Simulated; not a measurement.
# Lu2As2O8, a composed functional: a self-consistent calculation at fixed positions

Program: an electronic-structure code (development build), plane waves with its own PAW datasets. The cell is strained, with displaced atoms. It was generated, and needn't be a real material.

## Input

Lengths are in Å, energies in eV and positions fractional. Keys for the starting density, mixing and convergence are left out.

```yaml
crystal:
  lattice:
    - [-3.479614, 3.70353, 3.204333]
    - [3.602039, -3.656765, 3.288764]
    - [3.32548, 3.50263, -3.152145]
  atoms:
    - { symbol: Lu, position: [0.865665, 0.094518, 0.728321] }
    - { symbol: Lu, position: [0.084973, 0.796162, 0.210816] }
    - { symbol: As, position: [0.623031, 0.385098, 0.213596] }
    - { symbol: As, position: [0.389203, 0.644206, 0.752489] }
    - { symbol: O, position: [0.610574, 0.202621, 0.416631] }
    - { symbol: O, position: [0.233033, 0.302325, 0.597117] }
    - { symbol: O, position: [0.244066, 0.182988, 0.065515] }
    - { symbol: O, position: [0.208253, 0.629009, 0.942918] }
    - { symbol: O, position: [0.304523, 0.771762, 0.552232] }
    - { symbol: O, position: [0.842163, 0.385962, 0.097245] }
    - { symbol: O, position: [0.722303, 0.784136, 0.906356] }
    - { symbol: O, position: [0.836759, 0.775396, 0.463462] }
kpoints:
  mp_grid: { grid: [4, 4, 4], shift: [0.0, 0.0, 0.0] }
magnetization:
  spin_polarized: false
scf:
  occupations: { method: fermi_dirac }
  lower_state_search: "off"
hamiltonian:
  pseudopotentials: { kind: paw }
  xc: { exchange: r2scan, correlation: pbe }
total_charge: -1
basis:
  ecutwfc: 500
```

## Result

- Free energy: -43755.1982 eV per cell, -3646.2665 eV per atom (its zero depends on the PAW datasets)
- Energy extrapolated to zero smearing: -43755.1434 eV per cell
- Valence electrons: 129
- k-points at the start of the run: 36
- Spin: not polarised

Electrons near each atom are the smooth valence density's integral over a sphere (radii in Å: Lu 1.40, As 1.40, O 0.95). The spheres may overlap, only waves up to 11 Å⁻¹ are summed, and the values aren't ionic charges.

| Atom | Electrons |
|---|---|
| Lu 1 | 23.04 |
| Lu 2 | 23.15 |
| As 3 | 15.82 |
| As 4 | 17.09 |
| O 5 | 5.71 |
| O 6 | 5.87 |
| O 7 | 5.73 |
| O 8 | 5.90 |
| O 9 | 5.88 |
| O 10 | 6.02 |
| O 11 | 5.90 |
| O 12 | 5.85 |

Long-wave Fourier components of the smooth valence density, as its integral over the cell times exp(-iG·r), in electrons:

| h k l | d, Å | Re | Im |
|---|---|---|---|
| 1 -1 0 | 5.102 | -1.45 | -0.14 |
| 0 0 1 | 4.883 | 4.61 | 1.18 |
| 1 0 0 | 4.858 | 14.9 | 2.40 |
| 0 1 0 | 4.828 | 3.52 | 10.8 |
| 0 1 -1 | 4.783 | -13.4 | -7.95 |
| 1 0 -1 | 4.643 | 8.34 | 2.01 |
| 1 -1 1 | 3.600 | -65.3 | 2.93 |
| 1 -1 -1 | 3.459 | 61.8 | -16.2 |
| 1 1 -1 | 3.244 | -6.79 | -7.95 |
| 1 -2 1 | 2.913 | 5.53 | 8.43 |
| 2 -1 0 | 2.903 | -2.02 | 2.83 |
| 1 -2 0 | 2.884 | 0.49 | 14.3 |
| 1 0 1 | 2.860 | 2.07 | -6.48 |
| 2 -1 -1 | 2.819 | 1.57 | -6.08 |

This state isn't known to be the ground state.
